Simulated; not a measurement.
# NdInOs2, PBE: a self-consistent calculation at fixed positions

Program: an electronic-structure code (development build), plane waves with its own PAW datasets. The cell is a known structure type with other elements put in, then strained and with its atoms displaced. It was generated, and needn't be a real material.

## Input

Lengths are in Å, energies in eV and positions fractional. Keys for the starting density, mixing and convergence are left out.

```yaml
crystal:
  lattice:
    - [0.037317, 3.184631, 3.249536]
    - [3.585179, -0.038082, 3.324935]
    - [3.547115, 3.221966, -1.9e-05]
  atoms:
    - { symbol: Nd, position: [0.518148, 0.487349, 0.494732] }
    - { symbol: In, position: [0.023129, 0.005035, 0.982248] }
    - { symbol: Os, position: [0.248544, 0.240081, 0.2557] }
    - { symbol: Os, position: [0.743474, 0.745762, 0.74776] }
kpoints:
  mp_grid: { grid: [5, 5, 5], shift: [0.5, 0.5, 0.5] }
magnetization:
  spin_polarized: false
scf:
  occupations: { method: fermi_dirac }
  lower_state_search: "off"
hamiltonian:
  pseudopotentials: { kind: paw }
  xc: pbe
basis:
  ecutwfc: 420
```

## Result

- Free energy: -35695.6554 eV per cell, -8923.9139 eV per atom (its zero depends on the PAW datasets)
- Energy extrapolated to zero smearing: -35695.4697 eV per cell
- Valence electrons: 59
- k-points at the start of the run: 63
- Spin: not polarised

Electrons near each atom are the smooth valence density's integral over a sphere (radii in Å: Nd 1.40, In 1.40, Os 1.40). The spheres may overlap, only waves up to 11 Å⁻¹ are summed, and the values aren't ionic charges.

| Atom | Electrons |
|---|---|
| Nd 1 | 11.89 |
| In 2 | 11.67 |
| Os 3 | 14.73 |
| Os 4 | 14.73 |

Long-wave Fourier components of the smooth valence density, as its integral over the cell times exp(-iG·r), in electrons:

| h k l | d, Å | Re | Im |
|---|---|---|---|
| 0 1 0 | 3.920 | 0.91 | -0.97 |
| 0 0 1 | 3.865 | -0.12 | 0.74 |
| 1 1 1 | 3.856 | 1.01 | -0.55 |
| 1 0 0 | 3.803 | 0.14 | -0.34 |
| 0 1 1 | 3.547 | -4.68 | 0.89 |
| 1 1 0 | 3.286 | -4.47 | -3.10 |
| 1 0 1 | 3.222 | -4.33 | -1.14 |
| 1 2 1 | 2.438 | 24.7 | 1.22 |
| 1 1 2 | 2.385 | 24.1 | 1.06 |
| 1 -1 0 | 2.385 | 23.9 | -1.80 |
| 1 0 -1 | 2.384 | 23.8 | -1.67 |
| 0 1 -1 | 2.328 | 23.2 | 0.11 |
| 2 1 1 | 2.274 | 22.2 | -0.57 |
| 0 2 1 | 2.122 | 1.59 | -0.43 |

This state isn't known to be the ground state.
